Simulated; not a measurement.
# Ce4As4Rh4, PBE: a self-consistent calculation at fixed positions

Program: an electronic-structure code (development build), plane waves with its own PAW datasets. The cell matches entry 1521878 of the Crystallography Open Database, at 1.027 times its volume per atom.

## Input

Lengths are in Å, energies in eV and positions fractional. Keys for the starting density, mixing and convergence are left out.

```yaml
crystal:
  lattice:
    - [7.602248, 0.0, 0.0]
    - [0.0, 4.346491, 0.0]
    - [0.0, 0.0, 7.430934]
  atoms:
    - { symbol: Ce, position: [0.9982, 0.25, 0.7278] }
    - { symbol: Ce, position: [0.5018, 0.75, 0.2278] }
    - { symbol: Ce, position: [0.4982, 0.25, 0.7722] }
    - { symbol: Ce, position: [0.0018, 0.75, 0.2722] }
    - { symbol: As, position: [0.2361, 0.25, 0.0875] }
    - { symbol: As, position: [0.2639, 0.75, 0.5875] }
    - { symbol: As, position: [0.7361, 0.25, 0.4125] }
    - { symbol: As, position: [0.7639, 0.75, 0.9125] }
    - { symbol: Rh, position: [0.2788, 0.25, 0.4242] }
    - { symbol: Rh, position: [0.2212, 0.75, 0.9242] }
    - { symbol: Rh, position: [0.7788, 0.25, 0.0758] }
    - { symbol: Rh, position: [0.7212, 0.75, 0.5758] }
kpoints:
  mp_grid: { grid: [3, 4, 3], shift: [0.5, 0.5, 0.0] }
magnetization:
  spin_polarized: false
scf:
  occupations: { method: fermi_dirac }
  lower_state_search: "off"
hamiltonian:
  pseudopotentials: { kind: paw }
  xc: pbe
basis:
  ecutwfc: 420
```

## Result

- Free energy: -71352.0479 eV per cell, -5946.0040 eV per atom (its zero depends on the PAW datasets)
- Energy extrapolated to zero smearing: -71351.7993 eV per cell
- Valence electrons: 176
- k-points at the start of the run: 8
- Spin: not polarised

Electrons near each atom are the smooth valence density's integral over a sphere (radii in Å: Ce 1.40, As 1.40, Rh 1.40). The spheres may overlap, only waves up to 11 Å⁻¹ are summed, and the values aren't ionic charges.

| Atom | Electrons |
|---|---|
| Ce 1 | 9.35 |
| Ce 2 | 9.35 |
| Ce 3 | 9.35 |
| Ce 4 | 9.35 |
| As 5 | 14.35 |
| As 6 | 14.35 |
| As 7 | 14.35 |
| As 8 | 14.35 |
| Rh 9 | 16.39 |
| Rh 10 | 16.39 |
| Rh 11 | 16.39 |
| Rh 12 | 16.39 |

Long-wave Fourier components of the smooth valence density, as its integral over the cell times exp(-iG·r), in electrons:

| h k l | d, Å | Re | Im |
|---|---|---|---|
| 1 0 1 | 5.314 | 8.41 | 0.00 |
| 1 0 -1 | 5.314 | 8.41 | 0.00 |
| 2 0 0 | 3.801 | -67.1 | 0.00 |
| 0 1 1 | 3.752 | -22.2 | 0.00 |
| 0 1 -1 | 3.752 | 22.2 | 0.00 |
| 0 0 2 | 3.716 | 25.9 | 0.00 |
| 2 0 1 | 3.384 | 3.14 | 0.00 |
| 2 0 -1 | 3.384 | -3.14 | 0.00 |
| 1 1 1 | 3.364 | 4.31 | 0.00 |
| 1 1 -1 | 3.364 | 4.31 | 0.00 |
| 1 -1 1 | 3.364 | -4.31 | 0.00 |
| 1 -1 -1 | 3.364 | -4.31 | 0.00 |
| 1 0 2 | 3.338 | -0.73 | 0.00 |
| 1 0 -2 | 3.338 | 0.73 | 0.00 |

This state isn't known to be the ground state.
